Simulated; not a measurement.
# S6TaYBa2, a composed functional: a self-consistent calculation at fixed positions

Program: an electronic-structure code (development build), plane waves with its own PAW datasets. The cell is a known structure type with other elements put in, at an estimated volume. It was generated, and needn't be a real material.

## Input

Lengths are in Å, energies in eV and positions fractional. Keys for the starting density, mixing and convergence are left out.

```yaml
crystal:
  lattice:
    - [0.0, 6.61264, 0.0]
    - [6.61264, 0.0, 0.0]
    - [3.30632, 3.30632, -4.68967]
  atoms:
    - { symbol: S, position: [0.278, 0.242, 0.0] }
    - { symbol: S, position: [0.242, 0.722, 0.0] }
    - { symbol: S, position: [0.722, 0.758, 0.0] }
    - { symbol: S, position: [0.758, 0.278, 0.0] }
    - { symbol: Ta, position: [0.5, 0.5, 0.0] }
    - { symbol: S, position: [0.269, 0.269, 0.462] }
    - { symbol: S, position: [0.731, 0.731, 0.538] }
    - { symbol: "Y", position: [0.0, 0.0, 0.0] }
    - { symbol: Ba, position: [0.75, 0.25, 0.5] }
    - { symbol: Ba, position: [0.25, 0.75, 0.5] }
kpoints:
  mp_grid: { grid: [4, 4, 4], shift: [0.0, 0.0, 0.5] }
magnetization:
  spin_polarized: false
scf:
  occupations: { method: fermi_dirac, width: 0.0633 }
  lower_state_search: "off"
hamiltonian:
  pseudopotentials: { kind: paw }
  xc: { exchange: r2scan, correlation: pbe }
basis:
  ecutwfc: 500
```

## Result

- Free energy: -31181.2881 eV per cell, -3118.1288 eV per atom (its zero depends on the PAW datasets)
- Energy extrapolated to zero smearing: -31181.2880 eV per cell
- Valence electrons: 80
- k-points at the start of the run: 12
- Spin: not polarised

Electrons near each atom are the smooth valence density's integral over a sphere (radii in Å: S 1.32, Ta 1.40, Y 1.40, Ba 1.40). The spheres may overlap, only waves up to 11 Å⁻¹ are summed, and the values aren't ionic charges.

| Atom | Electrons |
|---|---|
| S 1 | 5.74 |
| S 2 | 5.74 |
| S 3 | 5.74 |
| S 4 | 5.74 |
| Ta 5 | 12.18 |
| S 6 | 5.78 |
| S 7 | 5.78 |
| Y 8 | 9.37 |
| Ba 9 | 7.36 |
| Ba 10 | 7.36 |

Long-wave Fourier components of the smooth valence density, as its integral over the cell times exp(-iG·r), in electrons:

| h k l | d, Å | Re | Im |
|---|---|---|---|
| 0 1 0 | 5.404 | -4.08 | 0.00 |
| 0 1 1 | 5.404 | -4.08 | 0.00 |
| 1 0 0 | 5.404 | -4.08 | 0.00 |
| 1 0 1 | 5.404 | -4.08 | 0.00 |
| 0 0 1 | 4.690 | 14.2 | 0.00 |
| 1 1 1 | 4.676 | 13.7 | 0.00 |
| 1 -1 0 | 4.676 | 13.7 | 0.00 |
| 1 1 0 | 3.311 | 14.9 | 0.00 |
| 1 1 2 | 3.311 | 14.9 | 0.00 |
| 1 -1 1 | 3.311 | 14.9 | 0.00 |
| 1 -1 -1 | 3.311 | 14.9 | 0.00 |
| 0 2 1 | 3.306 | 15.2 | 0.00 |
| 2 0 1 | 3.306 | 15.2 | 0.00 |
| 1 2 2 | 2.820 | -3.33 | 0.00 |

This state isn't known to be the ground state.
